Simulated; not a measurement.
# Sr2Ti2O6, r2SCAN: a self-consistent calculation at fixed positions

Program: an electronic-structure code (development build), plane waves with its own PAW datasets. The cell matches entry 7212245 of the Crystallography Open Database, at 0.967 times its volume per atom.

## Input

Lengths are in Å, energies in eV and positions fractional. Keys for the starting density, mixing and convergence are left out.

```yaml
crystal:
  lattice:
    - [3.86089282, 0.0, 0.0]
    - [0.0, 7.72178564, 0.0]
    - [0.0, 0.0, 3.86089282]
  atoms:
    - { symbol: Sr, position: [0.0, 0.0, 0.0] }
    - { symbol: Sr, position: [0.0, 0.5, 0.0] }
    - { symbol: Ti, position: [0.5, 0.25, 0.5] }
    - { symbol: Ti, position: [0.5, 0.75, 0.5] }
    - { symbol: O, position: [0.0, 0.25, 0.5] }
    - { symbol: O, position: [0.0, 0.75, 0.5] }
    - { symbol: O, position: [0.5, 0.0, 0.5] }
    - { symbol: O, position: [0.5, 0.5, 0.5] }
    - { symbol: O, position: [0.5, 0.25, 0.0] }
    - { symbol: O, position: [0.5, 0.75, 0.0] }
kpoints:
  mp_grid: { grid: [5, 3, 5], shift: [0.5, 0.5, 0.5] }
magnetization:
  spin_polarized: false
scf:
  occupations: { method: fermi_dirac, width: 0.0139 }
hamiltonian:
  pseudopotentials: { kind: paw }
  xc: r2scan
basis:
  ecutwfc: 500
```

## Result

- Free energy: -15549.3594 eV per cell, -1554.9359 eV per atom (its zero depends on the PAW datasets)
- Energy extrapolated to zero smearing: -15549.3594 eV per cell
- Valence electrons: 80
- k-points at the start of the run: 12
- Spin: not polarised

Electrons near each atom are the smooth valence density's integral over a sphere (radii in Å: Sr 1.40, Ti 1.40, O 0.95). The spheres may overlap, only waves up to 11 Å⁻¹ are summed, and the values aren't ionic charges.

| Atom | Electrons |
|---|---|
| Sr 1 | 8.08 |
| Sr 2 | 8.08 |
| Ti 3 | 12.24 |
| Ti 4 | 12.24 |
| O 5 | 5.80 |
| O 6 | 5.80 |
| O 7 | 5.80 |
| O 8 | 5.80 |
| O 9 | 5.80 |
| O 10 | 5.80 |

Long-wave Fourier components of the smooth valence density, as its integral over the cell times exp(-iG·r), in electrons:

| h k l | d, Å | Re | Im |
|---|---|---|---|
| 0 0 1 | 3.861 | -15.2 | 0.00 |
| 0 2 0 | 3.861 | -15.2 | 0.00 |
| 1 0 0 | 3.861 | -15.2 | 0.00 |
| 0 2 1 | 2.730 | 12.9 | 0.00 |
| 0 2 -1 | 2.730 | 12.9 | 0.00 |
| 1 0 1 | 2.730 | 12.9 | 0.00 |
| 1 0 -1 | 2.730 | 12.9 | 0.00 |
| 1 2 0 | 2.730 | 12.9 | 0.00 |
| 1 -2 0 | 2.730 | 12.9 | 0.00 |
| 1 2 1 | 2.229 | 16.2 | 0.00 |
| 1 2 -1 | 2.229 | 16.2 | 0.00 |
| 1 -2 1 | 2.229 | 16.2 | 0.00 |
| 1 -2 -1 | 2.229 | 16.2 | 0.00 |
| 0 0 2 | 1.930 | 30.7 | 0.00 |

This state isn't known to be the ground state.
